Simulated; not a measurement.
# K2Au2S2, r2SCAN: a self-consistent calculation at fixed positions

Program: an electronic-structure code (development build), plane waves with its own PAW datasets. The cell is a known structure type with other elements put in, at an estimated volume, with no exact symmetry. It was generated, and needn't be a real material.

## Input

Lengths are in Å, energies in eV and positions fractional. Keys for the starting density, mixing and convergence are left out.

```yaml
crystal:
  lattice:
    - [3.06957891, 3.8210268, 0.08276989]
    - [3.01474955, -3.77699568, 0.02424612]
    - [-0.11068262, -0.04860843, -6.4469258]
  atoms:
    - { symbol: K, position: [0.36473, 0.649231, 0.754974] }
    - { symbol: K, position: [0.636747, 0.424559, 0.245136] }
    - { symbol: Au, position: [0.991056, 0.961556, 0.995331] }
    - { symbol: Au, position: [0.024909, 0.013977, 0.502294] }
    - { symbol: S, position: [0.821221, 0.206956, 0.751306] }
    - { symbol: S, position: [0.216349, 0.808904, 0.258062] }
kpoints:
  mp_grid: { grid: [4, 4, 3], shift: [0.5, 0.0, 0.5] }
magnetization:
  spin_polarized: false
scf:
  occupations: { method: methfessel_paxton, width: 0.0239 }
  lower_state_search: "off"
hamiltonian:
  pseudopotentials: { kind: paw }
  xc: r2scan
basis:
  ecutwfc: 500
```

## Result

- Free energy: -31228.2390 eV per cell, -5204.7065 eV per atom (its zero depends on the PAW datasets)
- Energy extrapolated to zero smearing: -31228.2390 eV per cell
- Valence electrons: 68
- k-points at the start of the run: 24
- Spin: not polarised

Electrons near each atom are the smooth valence density's integral over a sphere (radii in Å: K 1.40, Au 1.40, S 1.32). The spheres may overlap, only waves up to 11 Å⁻¹ are summed, and the values aren't ionic charges.

| Atom | Electrons |
|---|---|
| K 1 | 7.88 |
| K 2 | 7.86 |
| Au 3 | 18.17 |
| Au 4 | 18.18 |
| S 5 | 5.67 |
| S 6 | 5.73 |

Long-wave Fourier components of the smooth valence density, as the integral over the cell of the density times exp(-iG·r), in electrons:

| h k l | d, Å | Re | Im |
|---|---|---|---|
| 0 0 1 | 6.443 | 0.24 | 0.75 |
| 1 0 0 | 4.780 | 24.8 | -1.85 |
| 0 1 0 | 4.715 | 23.1 | 4.59 |
| 1 0 -1 | 3.908 | -2.31 | 1.81 |
| 0 1 -1 | 3.837 | 0.05 | 2.39 |
| 1 -1 0 | 3.798 | 21.7 | -3.09 |
| 1 0 1 | 3.774 | 2.15 | 4.54 |
| 0 1 1 | 3.774 | -1.49 | 6.46 |
| 1 -1 -1 | 3.294 | 14.0 | 0.31 |
| 1 -1 1 | 3.251 | -14.0 | -3.01 |
| 0 0 2 | 3.222 | 8.06 | 0.74 |
| 1 1 0 | 3.041 | 37.6 | -2.58 |
| 1 1 -1 | 2.787 | 1.37 | 4.97 |
| 1 0 -2 | 2.718 | 25.4 | -1.33 |

This state isn't known to be the ground state.
